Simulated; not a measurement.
# CH2, r2SCAN: a self-consistent calculation at fixed positions

Program: an electronic-structure code (development build), plane waves with its own PAW datasets. The system is an isolated atom, molecule or cluster in a periodic box.

## Input

Lengths are in Å, energies in eV and positions fractional. Keys for the starting density, mixing and convergence are left out.

```yaml
crystal:
  lattice:
    - [10.255871, 0.0, 0.0]
    - [0.0, 11.540125, 0.0]
    - [0.0, 0.0, 10.448094]
  atoms:
    - { symbol: C, position: [0.51754004, 0.515924646, 0.531957729], spin: 2.0 }
    - { symbol: H, position: [0.48245996, 0.427151816, 0.496685529] }
    - { symbol: H, position: [0.482633278, 0.572848184, 0.468042271] }
kpoints:
  mp_grid: { grid: [1, 1, 1], shift: [0.0, 0.0, 0.0] }
magnetization:
  spin_polarized: true
scf:
  occupations: { method: methfessel_paxton, width: 0.0187 }
hamiltonian:
  pseudopotentials: { kind: paw }
  xc: r2scan
basis:
  ecutwfc: 500
```

## Result

- Free energy: -279.2585 eV per cell, -93.0862 eV per atom (its zero depends on the PAW datasets)
- Energy extrapolated to zero smearing: -279.2585 eV per cell
- Valence electrons: 6
- k-points at the start of the run: 1
- Spin: collinear
- Total spin moment of the cell: about 2.0 μB

Electrons near each atom are the smooth valence density's integral over a sphere (radii in Å: C 1.06, H 0.66). The spheres may overlap, only waves up to 11 Å⁻¹ are summed, and the values aren't ionic charges. The spin moments are the program's own, from other spheres that don't overlap.

| Atom | Electrons | Spin moment, μB |
|---|---|---|
| C 1 | 3.80 | 0.30 |
| H 2 | 0.80 | 0.01 |
| H 3 | 0.98 | 0.01 |

Long-wave Fourier components of the smooth valence density, as its integral over the cell times exp(-iG·r), in electrons:

| h k l | d, Å | Re | Im |
|---|---|---|---|
| 0 1 0 | 11.540 | -5.58 | 0.39 |
| 0 0 1 | 10.448 | -5.63 | 0.61 |
| 1 0 0 | 10.256 | -5.67 | 0.25 |
| 0 1 1 | 7.745 | 5.23 | -0.95 |
| 0 1 -1 | 7.745 | 5.24 | 0.23 |
| 1 1 0 | 7.666 | 5.24 | -0.61 |
| 1 -1 0 | 7.666 | 5.31 | 0.12 |
| 1 0 1 | 7.319 | 5.26 | -0.79 |
| 1 0 -1 | 7.319 | 5.41 | 0.34 |
| 1 1 1 | 6.181 | -4.85 | 1.10 |
| 1 1 -1 | 6.181 | -5.00 | 0.03 |
| 1 -1 1 | 6.181 | -4.92 | 0.45 |
| 1 -1 -1 | 6.181 | -5.06 | -0.67 |
| 0 2 0 | 5.770 | 4.47 | -0.68 |

This state isn't known to be the ground state.
